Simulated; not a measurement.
# Pd5Ge4, a composed functional: a self-consistent calculation at fixed positions

Program: an electronic-structure code (development build), plane waves with its own PAW datasets. The system is an isolated atom, molecule or cluster in a periodic box.

## Input

Lengths are in Å, energies in eV and positions fractional. Keys for the starting density, mixing and convergence are left out.

```yaml
crystal:
  lattice:
    - [14.797535, 0.0, 0.0]
    - [0.0, 12.659227, 0.0]
    - [0.0, 0.0, 15.15813]
  atoms:
    - { symbol: Pd, position: [0.470622757, 0.441121071, 0.695180741] }
    - { symbol: Ge, position: [0.614335761, 0.415814408, 0.607176453] }
    - { symbol: Pd, position: [0.687752725, 0.571309013, 0.546651641] }
    - { symbol: Pd, position: [0.312247275, 0.394575932, 0.447661629] }
    - { symbol: Pd, position: [0.503488602, 0.484773709, 0.493323973] }
    - { symbol: Ge, position: [0.366434143, 0.507591177, 0.572398267] }
    - { symbol: Ge, position: [0.467209915, 0.364989907, 0.363765847] }
    - { symbol: Pd, position: [0.549376063, 0.52892491, 0.304819259] }
    - { symbol: Ge, position: [0.577400542, 0.635010093, 0.429140511] }
kpoints:
  mp_grid: { grid: [1, 1, 1], shift: [0.0, 0.0, 0.0] }
magnetization:
  spin_polarized: false
scf:
  occupations: { method: fermi_dirac, width: 0.0632 }
  lower_state_search: "off"
hamiltonian:
  pseudopotentials: { kind: paw }
  xc:
    exchange: { pbe: { weight: 1.0, kappa: 0.71, mu: 0.2368 } }
    correlation: lyp
basis:
  ecutwfc: 420
```

## Result

- Free energy: -52103.3880 eV per cell, -5789.2653 eV per atom (its zero depends on the PAW datasets)
- Energy extrapolated to zero smearing: -52103.2893 eV per cell
- Valence electrons: 146
- k-points at the start of the run: 1
- Spin: not polarised

Electrons near each atom are the smooth valence density's integral over a sphere (radii in Å: Pd 1.40, Ge 1.40). The spheres may overlap, only waves up to 11 Å⁻¹ are summed, and the values aren't ionic charges.

| Atom | Electrons |
|---|---|
| Pd 1 | 17.09 |
| Ge 2 | 12.74 |
| Pd 3 | 17.13 |
| Pd 4 | 17.07 |
| Pd 5 | 17.43 |
| Ge 6 | 12.78 |
| Ge 7 | 12.63 |
| Pd 8 | 17.16 |
| Ge 9 | 12.87 |

Long-wave Fourier components of the smooth valence density, as its integral over the cell times exp(-iG·r), in electrons:

| h k l | d, Å | Re | Im |
|---|---|---|---|
| 0 0 1 | 15.158 | -108 | -3.02 |
| 1 0 0 | 14.797 | -110 | 4.95 |
| 0 1 0 | 12.659 | -124 | -14.2 |
| 1 0 1 | 10.589 | 74.3 | 2.18 |
| 1 0 -1 | 10.589 | 78.9 | -8.29 |
| 0 1 1 | 9.716 | 94.5 | 6.68 |
| 0 1 -1 | 9.716 | 86.8 | 8.92 |
| 1 1 0 | 9.619 | 73.5 | 7.19 |
| 1 -1 0 | 9.619 | 114 | -15.9 |
| 1 1 1 | 8.122 | -52.0 | 2.59 |
| 1 1 -1 | 8.122 | -41.8 | -9.03 |
| 1 -1 1 | 8.122 | -76.4 | -0.67 |
| 1 -1 -1 | 8.122 | -88.6 | 17.1 |
| 0 0 2 | 7.579 | 35.2 | 2.40 |

This state isn't known to be the ground state.
